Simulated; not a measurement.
# Ag2As4Ce2, PBE: a self-consistent calculation at fixed positions

Program: an electronic-structure code (development build), plane waves with its own PAW datasets. The cell is strained, with displaced atoms. It was generated, and needn't be a real material.

## Input

Lengths are in Å, energies in eV and positions fractional. Keys for the starting density, mixing and convergence are left out.

```yaml
crystal:
  lattice:
    - [3.898103, 0.006357, -0.002701]
    - [0.006357, 4.098677, -0.009848]
    - [-0.006973, -0.025423, 9.761914]
  atoms:
    - { symbol: Ag, position: [0.723497, 0.268214, 0.0086] }
    - { symbol: Ag, position: [0.23946, 0.746212, 0.003222] }
    - { symbol: As, position: [0.239082, 0.246632, 0.172128] }
    - { symbol: As, position: [0.729735, 0.767621, 0.832291] }
    - { symbol: Ce, position: [0.245432, 0.242844, 0.737301] }
    - { symbol: Ce, position: [0.757409, 0.764219, 0.261723] }
    - { symbol: As, position: [0.765869, 0.234749, 0.505614] }
    - { symbol: As, position: [0.230296, 0.730091, 0.504131] }
kpoints:
  mp_grid: { grid: [5, 5, 2], shift: [0.0, 0.0, 0.0] }
magnetization:
  spin_polarized: false
scf:
  occupations: { method: fermi_dirac }
  lower_state_search: "off"
hamiltonian:
  pseudopotentials: { kind: paw }
  xc: pbe
basis:
  ecutwfc: 420
```

## Result

- Free energy: -47762.1878 eV per cell, -5970.2735 eV per atom (its zero depends on the PAW datasets)
- Energy extrapolated to zero smearing: -47762.0248 eV per cell
- Valence electrons: 122
- k-points at the start of the run: 26
- Spin: not polarised

Electrons near each atom are the smooth valence density's integral over a sphere (radii in Å: Ag 1.40, As 1.40, Ce 1.40). The spheres may overlap, only waves up to 11 Å⁻¹ are summed, and the values aren't ionic charges.

| Atom | Electrons |
|---|---|
| Ag 1 | 18.42 |
| Ag 2 | 18.41 |
| As 3 | 14.42 |
| As 4 | 14.35 |
| Ce 5 | 9.44 |
| Ce 6 | 9.43 |
| As 7 | 14.05 |
| As 8 | 14.04 |

Long-wave Fourier components of the smooth valence density, as its integral over the cell times exp(-iG·r), in electrons:

| h k l | d, Å | Re | Im |
|---|---|---|---|
| 0 0 1 | 9.762 | 19.8 | -0.67 |
| 0 0 2 | 4.881 | 27.7 | -3.66 |
| 0 1 0 | 4.099 | 0.10 | -0.04 |
| 1 0 0 | 3.898 | 0.94 | -0.22 |
| 0 1 -1 | 3.786 | 6.86 | -0.27 |
| 0 1 1 | 3.772 | -8.86 | 1.15 |
| 1 0 -1 | 3.622 | 2.99 | 1.95 |
| 1 0 1 | 3.618 | -11.6 | -1.79 |
| 0 0 3 | 3.254 | -13.3 | -0.13 |
| 0 1 -2 | 3.147 | 16.6 | -0.37 |
| 0 1 2 | 3.131 | -23.5 | 1.66 |
| 1 0 -2 | 3.048 | 18.4 | 1.94 |
| 1 0 2 | 3.044 | -16.6 | -1.33 |
| 1 1 0 | 2.829 | 15.7 | 3.30 |

This state isn't known to be the ground state.
